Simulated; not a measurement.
# W, r2SCAN: a self-consistent calculation at fixed positions

Program: an electronic-structure code (development build), plane waves with its own PAW datasets. The cell matches entry 9006500 of the Crystallography Open Database, at 1.001 times its volume per atom.

## Input

Lengths are in Å, energies in eV and positions fractional. Keys for the starting density, mixing and convergence are left out.

```yaml
crystal:
  lattice:
    - [-1.59937906, 1.59937906, 1.59937906]
    - [1.59937906, -1.59937906, 1.59937906]
    - [1.59937906, 1.59937906, -1.59937906]
  atoms:
    - { symbol: W, position: [0.0, 0.0, 0.0] }
kpoints:
  mp_grid: { grid: [8, 8, 8], shift: [0.0, 0.0, 0.0] }
magnetization:
  spin_polarized: false
scf:
  occupations: { method: fermi_dirac }
  lower_state_search: "off"
hamiltonian:
  pseudopotentials: { kind: paw }
  xc: r2scan
basis:
  ecutwfc: 500
```

## Result

- Free energy: -10397.2936 eV per cell, -10397.2936 eV per atom (its zero depends on the PAW datasets)
- Energy extrapolated to zero smearing: -10397.2908 eV per cell
- Valence electrons: 14
- k-points at the start of the run: 29
- Spin: not polarised

Electrons near each atom are the smooth valence density's integral over a sphere (radii in Å: W 1.40). The spheres may overlap, only waves up to 11 Å⁻¹ are summed, and the values aren't ionic charges.

| Atom | Electrons |
|---|---|
| W 1 | 12.58 |

Long-wave Fourier components of the smooth valence density, as its integral over the cell times exp(-iG·r), in electrons:

| h k l | d, Å | Re | Im |
|---|---|---|---|
| 1 0 0 | 2.262 | 4.87 | 0.00 |
| 0 0 1 | 2.262 | 4.87 | 0.00 |
| 0 1 0 | 2.262 | 4.87 | 0.00 |
| 0 1 -1 | 2.262 | 4.87 | 0.00 |
| 1 0 -1 | 2.262 | 4.87 | 0.00 |
| 1 -1 0 | 2.262 | 4.87 | 0.00 |
| 1 1 -1 | 1.599 | 2.20 | 0.00 |
| 1 -1 1 | 1.599 | 2.20 | 0.00 |
| 1 -1 -1 | 1.599 | 2.20 | 0.00 |
| 1 0 1 | 1.306 | 1.07 | 0.00 |
| 1 1 0 | 1.306 | 1.07 | 0.00 |
| 2 0 -1 | 1.306 | 1.07 | 0.00 |
| 0 1 1 | 1.306 | 1.07 | 0.00 |
| 0 1 -2 | 1.306 | 1.07 | 0.00 |

This state isn't known to be the ground state.
